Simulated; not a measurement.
# Ni2F4, PBE0: a self-consistent calculation at fixed positions

Program: an electronic-structure code (development build), plane waves with its own PAW datasets. The cell is strained, with displaced atoms. It was generated, and needn't be a real material.

## Input

Lengths are in Å, energies in eV and positions fractional. Keys for the starting density, mixing and convergence are left out.

```yaml
crystal:
  lattice:
    - [4.776589, -7.0e-05, 0.035909]
    - [-7.0e-05, 4.768007, 0.014243]
    - [0.023815, 0.009446, 3.15137]
  atoms:
    - { symbol: Ni, position: [0.980133, 0.967759, 0.993373], spin: 2.0 }
    - { symbol: Ni, position: [0.510972, 0.48167, 0.498699], spin: -2.0 }
    - { symbol: F, position: [0.309307, 0.308172, 0.049488], spin: 0.0 }
    - { symbol: F, position: [0.217753, 0.788599, 0.495086], spin: 0.0 }
    - { symbol: F, position: [0.732076, 0.728093, 0.995958], spin: 0.0 }
    - { symbol: F, position: [0.801536, 0.20224, 0.480801], spin: 0.0 }
kpoints:
  mp_grid: { grid: [2, 2, 3], shift: [0, 0, 0] }
magnetization:
  spin_polarized: true
scf:
  occupations: { method: gaussian, width: 0.0851 }
hamiltonian:
  pseudopotentials: { kind: paw }
  xc: pbe0
basis:
  ecutwfc: 420
```

## Result

The hybrid ran on the mesh above. Its free energy and density were then corrected to a 4×4×6 mesh, by adding the change that a PBE run showed between the two meshes.

- Free energy: -14910.6917 eV per cell, -2485.1153 eV per atom (its zero depends on the PAW datasets)
- Valence electrons: 64
- k-points at the start of the run: 8
- Spin: collinear
- Total spin moment of the cell: about 0.0 μB

Electrons near each atom are the smooth valence density's integral over a sphere (radii in Å: Ni 1.38, F 0.96). The spheres may overlap, only waves up to 11 Å⁻¹ are summed, and the values aren't ionic charges. The spin moments are the program's own, from other spheres that don't overlap.

| Atom | Electrons | Spin moment, μB |
|---|---|---|
| Ni 1 | 17.98 | 1.61 |
| Ni 2 | 17.36 | -1.73 |
| F 3 | 6.76 | -0.06 |
| F 4 | 6.76 | 0.03 |
| F 5 | 6.89 | 0.01 |
| F 6 | 6.78 | 0.02 |

Long-wave Fourier components of the smooth valence density, as its integral over the cell times exp(-iG·r), in electrons:

| h k l | d, Å | Re | Im |
|---|---|---|---|
| 1 0 0 | 4.776 | 0.20 | 3.17 |
| 0 1 0 | 4.768 | 0.06 | 1.80 |
| 1 -1 0 | 3.374 | 29.4 | -2.95 |
| 1 1 0 | 3.374 | 28.9 | 7.31 |
| 0 0 1 | 3.151 | -0.23 | -2.00 |
| 1 0 1 | 2.649 | 18.9 | 2.42 |
| 0 1 1 | 2.636 | 17.5 | 5.34 |
| 0 1 -1 | 2.622 | 21.7 | 3.45 |
| 1 0 -1 | 2.612 | 21.2 | 0.49 |
| 2 0 0 | 2.388 | 7.13 | 4.48 |
| 0 2 0 | 2.384 | 6.36 | 8.85 |
| 1 1 1 | 2.320 | -16.8 | 5.97 |
| 1 -1 1 | 2.311 | 17.3 | 0.07 |
| 1 -1 -1 | 2.296 | 16.7 | 0.72 |

This state isn't known to be the ground state.
